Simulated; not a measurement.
# Pt2Cu2AsSbS4, PBE: a self-consistent calculation at fixed positions

Program: an electronic-structure code (development build), plane waves with its own PAW datasets. The cell is a crystal's, with a point defect. It was generated, and needn't be a real material.

## Input

Lengths are in Å, energies in eV and positions fractional. Keys for the starting density, mixing and convergence are left out.

```yaml
crystal:
  lattice:
    - [-5.813816, 0.007071, -0.150439]
    - [0.096557, -0.126961, 3.719838]
    - [0.038686, 7.904731, 1.591597]
  atoms:
    - { symbol: Pt, position: [0.744146, 0.867443, 0.35186] }
    - { symbol: Pt, position: [0.268386, 0.183229, 0.672299] }
    - { symbol: Cu, position: [0.760736, 0.591717, 0.876722], spin: 1.0 }
    - { symbol: Cu, position: [0.270111, 0.457719, 0.130531], spin: 1.0 }
    - { symbol: As, position: [0.151313, 0.877209, 0.47455] }
    - { symbol: Sb, position: [0.652642, 0.22169, 0.552632] }
    - { symbol: S, position: [0.343581, 0.61418, 0.834036] }
    - { symbol: S, position: [0.839183, 0.414255, 0.17301] }
    - { symbol: S, position: [0.326993, 0.909542, 0.219697] }
    - { symbol: S, position: [0.89422, 0.166352, 0.78787] }
kpoints:
  mp_grid: { grid: [3, 5, 3], shift: [0.5, 0.5, 0.5] }
magnetization:
  spin_polarized: true
scf:
  occupations: { method: fermi_dirac }
hamiltonian:
  pseudopotentials: { kind: paw }
  xc: pbe
total_charge: -2
basis:
  ecutwfc: 420
```

## Result

- Free energy: -53218.1387 eV per cell, -5321.8139 eV per atom (its zero depends on the PAW datasets)
- Energy extrapolated to zero smearing: -53218.0763 eV per cell
- Valence electrons: 130
- k-points at the start of the run: 23
- Spin: collinear, with every site's spin moment under 0.01 μB

Electrons near each atom are the smooth valence density's integral over a sphere (radii in Å: Pt 1.40, Cu 1.40, As 1.40, Sb 1.40, S 1.32). The spheres may overlap, only waves up to 11 Å⁻¹ are summed, and the values aren't ionic charges.

| Atom | Electrons |
|---|---|
| Pt 1 | 17.48 |
| Pt 2 | 17.79 |
| Cu 3 | 19.12 |
| Cu 4 | 19.38 |
| As 5 | 14.62 |
| Sb 6 | 13.76 |
| S 7 | 5.75 |
| S 8 | 5.60 |
| S 9 | 6.00 |
| S 10 | 5.93 |

Long-wave Fourier components of the smooth valence density, as its integral over the cell times exp(-iG·r), in electrons:

| h k l | d, Å | Re | Im |
|---|---|---|---|
| 0 0 1 | 7.954 | -11.6 | 2.75 |
| 1 0 0 | 5.808 | -1.56 | -1.41 |
| 1 0 -1 | 4.691 | 4.32 | 0.41 |
| 1 0 1 | 4.690 | -4.45 | -1.45 |
| 0 0 2 | 3.977 | -3.19 | -0.70 |
| 0 1 0 | 3.668 | -5.95 | -0.55 |
| 0 1 1 | 3.560 | -24.2 | 2.94 |
| 1 0 -2 | 3.282 | 42.8 | -4.66 |
| 1 0 2 | 3.281 | -39.4 | 10.9 |
| 1 -1 0 | 3.175 | 15.1 | -8.28 |
| 0 1 -1 | 3.141 | -48.0 | 5.92 |
| 1 -1 -1 | 3.105 | -15.4 | 8.39 |
| 1 1 0 | 3.032 | -8.20 | 5.58 |
| 1 1 1 | 2.970 | 8.79 | -9.25 |

This state isn't known to be the ground state.
